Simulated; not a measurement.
# Zn2GaRhSe4, r2SCAN: a self-consistent calculation at fixed positions

Program: an electronic-structure code (development build), plane waves with its own PAW datasets. The cell is a known structure type with other elements put in, then strained and with its atoms displaced. It was generated, and needn't be a real material.

## Input

Lengths are in Å, energies in eV and positions fractional. Keys for the starting density, mixing and convergence are left out.

```yaml
crystal:
  lattice:
    - [0.021673, 5.327213, -0.194722]
    - [5.452166, 0.021673, 0.059937]
    - [2.677753, 2.866661, -5.553461]
  atoms:
    - { symbol: Zn, position: [0.738803, 0.235488, 0.502964] }
    - { symbol: Zn, position: [0.257785, 0.765469, 0.491945] }
    - { symbol: Ga, position: [0.99965, 0.995993, 0.010869] }
    - { symbol: Rh, position: [0.501775, 0.500681, 0.009559] }
    - { symbol: Se, position: [0.621245, 0.636709, 0.256325] }
    - { symbol: Se, position: [0.371774, 0.876082, 0.74876] }
    - { symbol: Se, position: [0.138229, 0.13206, 0.246796] }
    - { symbol: Se, position: [0.873021, 0.361374, 0.754592] }
kpoints:
  mp_grid: { grid: [4, 4, 4], shift: [0.5, 0.0, 0.0] }
magnetization:
  spin_polarized: false
scf:
  occupations: { method: fermi_dirac }
  lower_state_search: "off"
hamiltonian:
  pseudopotentials: { kind: paw }
  xc: r2scan
basis:
  ecutwfc: 500
```

## Result

- Free energy: -38771.9714 eV per cell, -4846.4964 eV per atom (its zero depends on the PAW datasets)
- Energy extrapolated to zero smearing: -38771.8864 eV per cell
- Valence electrons: 118
- k-points at the start of the run: 32
- Spin: not polarised

Electrons near each atom are the smooth valence density's integral over a sphere (radii in Å: Zn 1.40, Ga 1.40, Rh 1.40, Se 1.40). The spheres may overlap, only waves up to 11 Å⁻¹ are summed, and the values aren't ionic charges.

| Atom | Electrons |
|---|---|
| Zn 1 | 11.65 |
| Zn 2 | 11.70 |
| Ga 3 | 12.42 |
| Rh 4 | 16.59 |
| Se 5 | 15.47 |
| Se 6 | 15.42 |
| Se 7 | 15.47 |
| Se 8 | 15.33 |

Long-wave Fourier components of the smooth valence density, as its integral over the cell times exp(-iG·r), in electrons:

| h k l | d, Å | Re | Im |
|---|---|---|---|
| 0 0 1 | 5.474 | 4.91 | -1.97 |
| 0 1 0 | 4.924 | -0.02 | -0.28 |
| 1 0 1 | 4.923 | -2.62 | 1.21 |
| 0 1 1 | 4.837 | -3.00 | 0.04 |
| 1 0 0 | 4.654 | -5.24 | -0.88 |
| 1 1 1 | 3.824 | 4.13 | 1.78 |
| 1 -1 0 | 3.789 | 3.88 | 0.70 |
| 1 -1 1 | 3.217 | 37.7 | -46.6 |
| 1 1 2 | 3.189 | 39.4 | 43.3 |
| 1 0 2 | 3.115 | -2.40 | 0.78 |
| 1 1 0 | 3.083 | 36.4 | -44.0 |
| 0 1 -1 | 3.064 | -4.80 | -1.08 |
| 1 -1 -1 | 3.023 | 36.2 | 44.6 |
| 0 1 2 | 3.002 | -2.72 | -0.60 |

This state isn't known to be the ground state.
